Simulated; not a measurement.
# Pa, PBE: a self-consistent calculation at fixed positions

Program: an electronic-structure code (development build), plane waves with its own PAW datasets. The cell is a known structure type with other elements put in, then strained and with its atoms displaced. It was generated, and needn't be a real material.

## Input

Lengths are in Å, energies in eV and positions fractional. Keys for the starting density, mixing and convergence are left out.

```yaml
crystal:
  lattice:
    - [0.027508, 2.336623, 2.29254]
    - [2.385505, -0.040728, 2.360776]
    - [2.296186, 2.315539, 0.048591]
  atoms:
    - { symbol: Pa, position: [0.113765, 0.076556, 0.81791] }
kpoints:
  mp_grid: { grid: [7, 6, 7], shift: [0.5, 0.0, 0.0] }
magnetization:
  spin_polarized: false
scf:
  occupations: { method: fermi_dirac }
  lower_state_search: "off"
hamiltonian:
  pseudopotentials: { kind: paw }
  xc: pbe
basis:
  ecutwfc: 420
```

## Result

- Free energy: -13647.8340 eV per cell, -13647.8340 eV per atom (its zero depends on the PAW datasets)
- Energy extrapolated to zero smearing: -13647.8022 eV per cell
- Valence electrons: 13
- k-points at the start of the run: 148
- Spin: not polarised

Electrons near each atom are the smooth valence density's integral over a sphere (radii in Å: Pa 1.40). The spheres may overlap, only waves up to 11 Å⁻¹ are summed, and the values aren't ionic charges.

| Atom | Electrons |
|---|---|
| Pa 1 | 9.99 |

Long-wave Fourier components of the smooth valence density, as its integral over the cell times exp(-iG·r), in electrons:

| h k l | d, Å | Re | Im |
|---|---|---|---|
| 0 1 0 | 2.761 | 3.52 | -1.84 |
| 1 1 1 | 2.698 | 3.76 | -0.20 |
| 1 0 0 | 2.654 | 2.72 | -2.36 |
| 0 0 1 | 2.623 | 1.45 | 3.19 |
| 1 0 1 | 2.346 | 2.40 | 1.10 |
| 0 1 1 | 2.324 | 2.03 | 1.59 |
| 1 1 0 | 2.300 | 0.92 | -2.33 |
| 1 2 1 | 1.678 | 0.63 | -0.37 |
| 1 -1 0 | 1.673 | 0.71 | -0.17 |
| 0 1 -1 | 1.649 | -0.04 | -0.65 |
| 2 1 1 | 1.636 | 0.45 | -0.43 |
| 1 1 2 | 1.630 | 0.28 | 0.54 |
| 1 0 -1 | 1.595 | -0.15 | -0.50 |
| 0 2 1 | 1.433 | 0.07 | 0.01 |

This state isn't known to be the ground state.
